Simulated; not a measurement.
# Sb2Ru2O, PBEsol: a self-consistent calculation at fixed positions

Program: an electronic-structure code (development build), plane waves with its own PAW datasets. The cell is a known structure type with other elements put in, at an estimated volume. It was generated, and needn't be a real material.

## Input

Lengths are in Å, energies in eV and positions fractional. Keys for the starting density, mixing and convergence are left out.

```yaml
crystal:
  lattice:
    - [0.0, 4.110511, 0.0]
    - [4.110511, 0.0, 0.0]
    - [2.055256, 2.055256, -5.009494]
  atoms:
    - { symbol: Sb, position: [0.378, 0.378, 0.244] }
    - { symbol: Sb, position: [0.622, 0.622, 0.756] }
    - { symbol: Ru, position: [0.75, 0.25, 0.5], spin: 2, spin_axis: [-0.48019, 0.65974, 0.57807] }
    - { symbol: Ru, position: [0.25, 0.75, 0.5], spin: 2, spin_axis: [-0.34129, 0.13797, -0.92978] }
    - { symbol: O, position: [0.0, 0.0, 0.0] }
kpoints:
  mp_grid: { grid: [5, 5, 4], shift: [0.5, 0.5, 0.5] }
magnetization:
  noncollinear: true
  spin_orbit: false
scf:
  occupations: { method: methfessel_paxton, width: 0.0566 }
hamiltonian:
  pseudopotentials: { kind: paw }
  xc: pbesol
basis:
  ecutwfc: 420
```

## Result

- Free energy: -25003.1716 eV per cell, -5000.6343 eV per atom (its zero depends on the PAW datasets)
- Energy extrapolated to zero smearing: -25003.1716 eV per cell
- Valence electrons: 68
- k-points at the start of the run: 30
- Spin: spinor wavefunctions
- Total spin moment of the cell: about (-0.7, 0.7, -0.3) μB

Electrons near each atom are the smooth valence density's integral over a sphere (radii in Å: Sb 1.40, Ru 1.40, O 0.95). The spheres may overlap, only waves up to 11 Å⁻¹ are summed, and the values aren't ionic charges. The spin moments are the program's own, under a smooth weight round each atom that overlaps its neighbours', so an atom can show some of a neighbour's spin and they needn't add up to the total.

| Atom | Electrons | Spin moment (x, y, z), μB |
|---|---|---|
| Sb 1 | 13.83 | 0.00, 0.00, 0.00 |
| Sb 2 | 13.83 | 0.00, 0.00, 0.00 |
| Ru 3 | 15.65 | -0.10, 0.10, -0.04 |
| Ru 4 | 15.65 | -0.10, 0.10, -0.04 |
| O 5 | 5.24 | -0.48, 0.47, -0.21 |

Long-wave Fourier components of the smooth valence density, as its integral over the cell times exp(-iG·r), in electrons:

| h k l | d, Å | Re | Im |
|---|---|---|---|
| 0 0 1 | 5.010 | -20.1 | 0.00 |
| 0 1 1 | 3.803 | -10.1 | 0.00 |
| 1 0 1 | 3.803 | -10.1 | 0.00 |
| 0 1 0 | 3.803 | -10.1 | 0.00 |
| 1 0 0 | 3.803 | -10.1 | 0.00 |
| 1 1 1 | 2.907 | 2.71 | 0.00 |
| 1 -1 0 | 2.907 | 2.71 | 0.00 |
| 0 1 2 | 2.592 | 14.4 | 0.00 |
| 0 1 -1 | 2.592 | 14.4 | 0.00 |
| 1 0 2 | 2.592 | 14.4 | 0.00 |
| 1 0 -1 | 2.592 | 14.4 | 0.00 |
| 1 1 0 | 2.514 | 20.4 | 0.00 |
| 1 1 2 | 2.514 | 20.4 | 0.00 |
| 1 -1 1 | 2.514 | 20.4 | 0.00 |

This state isn't known to be the ground state.
